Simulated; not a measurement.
# Si2In4S8, r2SCAN: a self-consistent calculation at fixed positions

Program: an electronic-structure code (development build), plane waves with its own PAW datasets. The cell is a known structure type with other elements put in, at an estimated volume, with no exact symmetry. It was generated, and needn't be a real material.

## Input

Lengths are in Å, energies in eV and positions fractional. Keys for the starting density, mixing and convergence are left out.

```yaml
crystal:
  lattice:
    - [0.01625379, 5.39903164, 5.24313207]
    - [5.37509661, 0.02917275, 5.23021312]
    - [5.40149841, 5.4125155, 0.00277095]
  atoms:
    - { symbol: Si, position: [0.994609, 0.995637, 0.999834] }
    - { symbol: Si, position: [0.245398, 0.242551, 0.265949] }
    - { symbol: In, position: [0.621609, 0.61995, 0.634491] }
    - { symbol: In, position: [0.116805, 0.636252, 0.618531] }
    - { symbol: In, position: [0.627436, 0.632811, 0.12499] }
    - { symbol: In, position: [0.625534, 0.124728, 0.618726] }
    - { symbol: S, position: [0.396597, 0.392625, 0.37967] }
    - { symbol: S, position: [0.411827, 0.877261, 0.846998] }
    - { symbol: S, position: [0.369052, 0.396274, 0.835277] }
    - { symbol: S, position: [0.868623, 0.412503, 0.871069] }
    - { symbol: S, position: [0.844912, 0.389926, 0.382486] }
    - { symbol: S, position: [0.848961, 0.871439, 0.859926] }
    - { symbol: S, position: [0.390538, 0.828075, 0.390098] }
    - { symbol: S, position: [0.851937, 0.865177, 0.417615] }
kpoints:
  mp_grid: { grid: [3, 3, 3], shift: [0.5, 0.5, 0.5] }
magnetization:
  spin_polarized: false
scf:
  occupations: { method: gaussian, width: 0.0339 }
  lower_state_search: "off"
hamiltonian:
  pseudopotentials: { kind: paw }
  xc: r2scan
basis:
  ecutwfc: 500
```

## Result

- Free energy: -30976.2871 eV per cell, -2212.5919 eV per atom (its zero depends on the PAW datasets)
- Energy extrapolated to zero smearing: -30976.2871 eV per cell
- Valence electrons: 108
- k-points at the start of the run: 14
- Spin: not polarised

Electrons near each atom are the smooth valence density's integral over a sphere (radii in Å: Si 1.40, In 1.40, S 1.32). The spheres may overlap, only waves up to 11 Å⁻¹ are summed, and the values aren't ionic charges.

| Atom | Electrons |
|---|---|
| Si 1 | 2.83 |
| Si 2 | 2.85 |
| In 3 | 11.51 |
| In 4 | 11.58 |
| In 5 | 11.59 |
| In 6 | 11.61 |
| S 7 | 5.46 |
| S 8 | 5.46 |
| S 9 | 5.41 |
| S 10 | 5.43 |
| S 11 | 5.44 |
| S 12 | 5.50 |
| S 13 | 5.49 |
| S 14 | 5.48 |

Long-wave Fourier components of the smooth valence density, as its integral over the cell times exp(-iG·r), in electrons:

| h k l | d, Å | Re | Im |
|---|---|---|---|
| 1 1 1 | 6.177 | -16.8 | -16.7 |
| 0 0 1 | 6.173 | -16.7 | 16.1 |
| 1 0 0 | 6.153 | -15.8 | 16.6 |
| 0 1 0 | 6.133 | -15.2 | 16.8 |
| 1 0 1 | 5.391 | 0.50 | 0.18 |
| 0 1 1 | 5.380 | -1.00 | 0.32 |
| 1 1 0 | 5.235 | -0.82 | 0.04 |
| 1 1 2 | 3.823 | 4.15 | 1.71 |
| 1 -1 0 | 3.793 | 3.86 | 0.65 |
| 2 1 1 | 3.761 | 4.04 | -0.38 |
| 1 0 -1 | 3.756 | 3.95 | 0.43 |
| 0 1 -1 | 3.750 | 3.91 | -0.80 |
| 1 2 1 | 3.748 | 4.16 | -1.91 |
| 2 1 2 | 3.251 | 11.9 | -13.0 |

This state isn't known to be the ground state.
